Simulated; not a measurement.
# LaSi2Ni2, PBE: a self-consistent calculation at fixed positions

Program: an electronic-structure code (development build), plane waves with its own PAW datasets. The cell is a known structure type with other elements put in, then strained and with its atoms displaced. It was generated, and needn't be a real material.

## Input

Lengths are in Å, energies in eV and positions fractional. Keys for the starting density, mixing and convergence are left out.

```yaml
crystal:
  lattice:
    - [0.003295, 4.131294, 0.009874]
    - [4.117689, 0.003295, -0.005101]
    - [2.066891, 2.054909, -5.168279]
  atoms:
    - { symbol: La, position: [0.984161, 0.992786, 0.016478] }
    - { symbol: Si, position: [0.381445, 0.366344, 0.251326] }
    - { symbol: Si, position: [0.612442, 0.621074, 0.768937] }
    - { symbol: Ni, position: [0.753057, 0.2519, 0.499738] }
    - { symbol: Ni, position: [0.257938, 0.760177, 0.49497] }
kpoints:
  mp_grid: { grid: [5, 5, 4], shift: [0.0, 0.0, 0.5] }
magnetization:
  spin_polarized: false
scf:
  occupations: { method: fermi_dirac, width: 0.0244 }
  lower_state_search: "off"
hamiltonian:
  pseudopotentials: { kind: paw }
  xc: pbe
basis:
  ecutwfc: 420
```

## Result

- Free energy: -19204.6173 eV per cell, -3840.9235 eV per atom (its zero depends on the PAW datasets)
- Energy extrapolated to zero smearing: -19204.6124 eV per cell
- Valence electrons: 55
- k-points at the start of the run: 50
- Spin: not polarised

Electrons near each atom are the smooth valence density's integral over a sphere (radii in Å: La 1.40, Si 1.40, Ni 1.38). The spheres may overlap, only waves up to 11 Å⁻¹ are summed, and the values aren't ionic charges.

| Atom | Electrons |
|---|---|
| La 1 | 8.26 |
| Si 2 | 3.52 |
| Si 3 | 3.43 |
| Ni 4 | 17.63 |
| Ni 5 | 17.64 |

Long-wave Fourier components of the smooth valence density, as its integral over the cell times exp(-iG·r), in electrons:

| h k l | d, Å | Re | Im |
|---|---|---|---|
| 0 0 1 | 5.171 | -24.7 | -1.35 |
| 1 0 0 | 3.843 | 2.43 | 0.54 |
| 1 0 1 | 3.830 | 3.10 | 0.10 |
| 0 1 1 | 3.829 | 2.55 | -0.26 |
| 0 1 0 | 3.822 | 3.89 | 0.12 |
| 1 1 1 | 2.919 | -21.1 | 1.65 |
| 1 -1 0 | 2.914 | -21.2 | 0.06 |
| 1 0 -1 | 2.653 | 4.71 | 0.66 |
| 0 1 2 | 2.646 | 3.81 | -0.57 |
| 1 0 2 | 2.640 | 4.37 | -0.43 |
| 0 1 -1 | 2.640 | 2.94 | 0.62 |
| 0 0 2 | 2.585 | 26.7 | 0.41 |
| 1 -1 -1 | 2.544 | 27.8 | 0.12 |
| 1 1 0 | 2.543 | 27.6 | -1.40 |

This state isn't known to be the ground state.
